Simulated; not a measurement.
# YSbRh, HSE06: a self-consistent calculation at fixed positions

Program: an electronic-structure code (development build), plane waves with its own PAW datasets. The cell is a known structure type with other elements put in, at an estimated volume. It was generated, and needn't be a real material.

## Input

Lengths are in Å, energies in eV and positions fractional. Keys for the starting density, mixing and convergence are left out.

```yaml
crystal:
  lattice:
    - [0.0, 3.265374, 3.265374]
    - [3.265374, 0.0, 3.265374]
    - [3.265374, 3.265374, 0.0]
  atoms:
    - { symbol: "Y", position: [0.5, 0.5, 0.5] }
    - { symbol: Sb, position: [0.0, 0.0, 0.0] }
    - { symbol: Rh, position: [0.25, 0.25, 0.25] }
kpoints:
  mp_grid: { grid: [3, 3, 3], shift: [0, 0, 0] }
magnetization:
  spin_polarized: false
scf:
  occupations: { method: cold, width: 0.0578 }
hamiltonian:
  pseudopotentials: { kind: paw }
  xc: hse06
basis:
  ecutwfc: 420
```

## Result

The hybrid ran on the mesh above. Its free energy and density were then corrected to a 5×5×5 mesh, by adding the change that a PBE run showed between the two meshes.

- Free energy: -16747.9456 eV per cell, -5582.6485 eV per atom (its zero depends on the PAW datasets)
- Valence electrons: 43
- k-points at the start of the run: 4
- Spin: not polarised

Electrons near each atom are the smooth valence density's integral over a sphere (radii in Å: Y 1.40, Sb 1.40, Rh 1.40). The spheres may overlap, only waves up to 11 Å⁻¹ are summed, and the values aren't ionic charges.

| Atom | Electrons |
|---|---|
| Y 1 | 8.92 |
| Sb 2 | 13.16 |
| Rh 3 | 16.45 |

Long-wave Fourier components of the smooth valence density, as the integral over the cell of the density times exp(-iG·r), in electrons:

| h k l | d, Å | Re | Im |
|---|---|---|---|
| 0 0 1 | 3.771 | 3.92 | -12.7 |
| 0 1 0 | 3.771 | 3.92 | -12.7 |
| 1 0 0 | 3.771 | 3.92 | -12.7 |
| 1 1 1 | 3.771 | 3.92 | 12.7 |
| 0 1 1 | 3.265 | 3.67 | 0.00 |
| 1 0 1 | 3.265 | 3.67 | 0.00 |
| 1 1 0 | 3.265 | 3.67 | 0.00 |
| 0 1 -1 | 2.309 | 18.7 | 0.00 |
| 1 0 -1 | 2.309 | 18.7 | 0.00 |
| 1 1 2 | 2.309 | 18.7 | 0.00 |
| 1 -1 0 | 2.309 | 18.7 | 0.00 |
| 1 2 1 | 2.309 | 18.7 | 0.00 |
| 2 1 1 | 2.309 | 18.7 | 0.00 |
| 1 1 -1 | 1.969 | 2.96 | -6.42 |

This state isn't known to be the ground state.
